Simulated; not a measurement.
# SmB6, PBE: a self-consistent calculation at fixed positions

Program: an electronic-structure code (development build), plane waves with its own PAW datasets. The cell matches entry 2104765 of the Crystallography Open Database, at 1.038 times its volume per atom.

## Input

Lengths are in Å, energies in eV and positions fractional. Keys for the starting density, mixing and convergence are left out.

```yaml
crystal:
  lattice:
    - [4.18568889, 0.0, 0.0]
    - [0.0, 4.18568889, 0.0]
    - [0.0, 0.0, 4.18568889]
  atoms:
    - { symbol: Sm, position: [0.5, 0.5, 0.5] }
    - { symbol: B, position: [0.0, 0.0, 0.29823] }
    - { symbol: B, position: [0.0, 0.0, 0.70177] }
    - { symbol: B, position: [0.29823, 0.0, 0.0] }
    - { symbol: B, position: [0.70177, 0.0, 0.0] }
    - { symbol: B, position: [0.0, 0.29823, 0.0] }
    - { symbol: B, position: [0.0, 0.70177, 0.0] }
kpoints:
  mp_grid: { grid: [4, 4, 4], shift: [0.5, 0.5, 0.5] }
magnetization:
  spin_polarized: true
scf:
  occupations: { method: cold, width: 0.0112 }
hamiltonian:
  pseudopotentials: { kind: paw }
  xc: pbe
basis:
  ecutwfc: 420
```

## Result

- Free energy: -9183.4355 eV per cell, -1311.9194 eV per atom (its zero depends on the PAW datasets)
- Energy extrapolated to zero smearing: -9183.4355 eV per cell
- Valence electrons: 34
- k-points at the start of the run: 32 (the crystal's symmetry wasn't imposed)
- Spin: collinear
- Total spin moment of the cell: about 6.0 μB

Electrons near each atom are the smooth valence density's integral over a sphere (radii in Å: Sm 1.40, B 1.15). The spheres may overlap, only waves up to 11 Å⁻¹ are summed, and the values aren't ionic charges. The spin moments are the program's own, from other spheres that don't overlap.

| Atom | Electrons | Spin moment, μB |
|---|---|---|
| Sm 1 | 13.70 | 5.67 |
| B 2 | 3.52 | 0.00 |
| B 3 | 3.52 | 0.00 |
| B 4 | 3.52 | 0.00 |
| B 5 | 3.52 | 0.00 |
| B 6 | 3.52 | 0.00 |
| B 7 | 3.52 | 0.00 |

Long-wave Fourier components of the smooth valence density, as its integral over the cell times exp(-iG·r), in electrons:

| h k l | d, Å | Re | Im |
|---|---|---|---|
| 0 0 1 | 4.186 | -4.26 | 0.00 |
| 0 1 0 | 4.186 | -4.26 | 0.00 |
| 1 0 0 | 4.186 | -4.26 | 0.00 |
| 0 1 1 | 2.960 | 9.74 | 0.00 |
| 0 1 -1 | 2.960 | 9.74 | 0.00 |
| 1 0 1 | 2.960 | 9.74 | 0.00 |
| 1 0 -1 | 2.960 | 9.74 | 0.00 |
| 1 1 0 | 2.960 | 9.74 | 0.00 |
| 1 -1 0 | 2.960 | 9.74 | 0.00 |
| 1 1 1 | 2.417 | -8.70 | 0.00 |
| 1 1 -1 | 2.417 | -8.70 | 0.00 |
| 1 -1 1 | 2.417 | -8.70 | 0.00 |
| 1 -1 -1 | 2.417 | -8.70 | 0.00 |
| 0 0 2 | 2.093 | 7.12 | 0.00 |

This state isn't known to be the ground state. An open f shell has many self-consistent states, and a run often ends in a higher one.
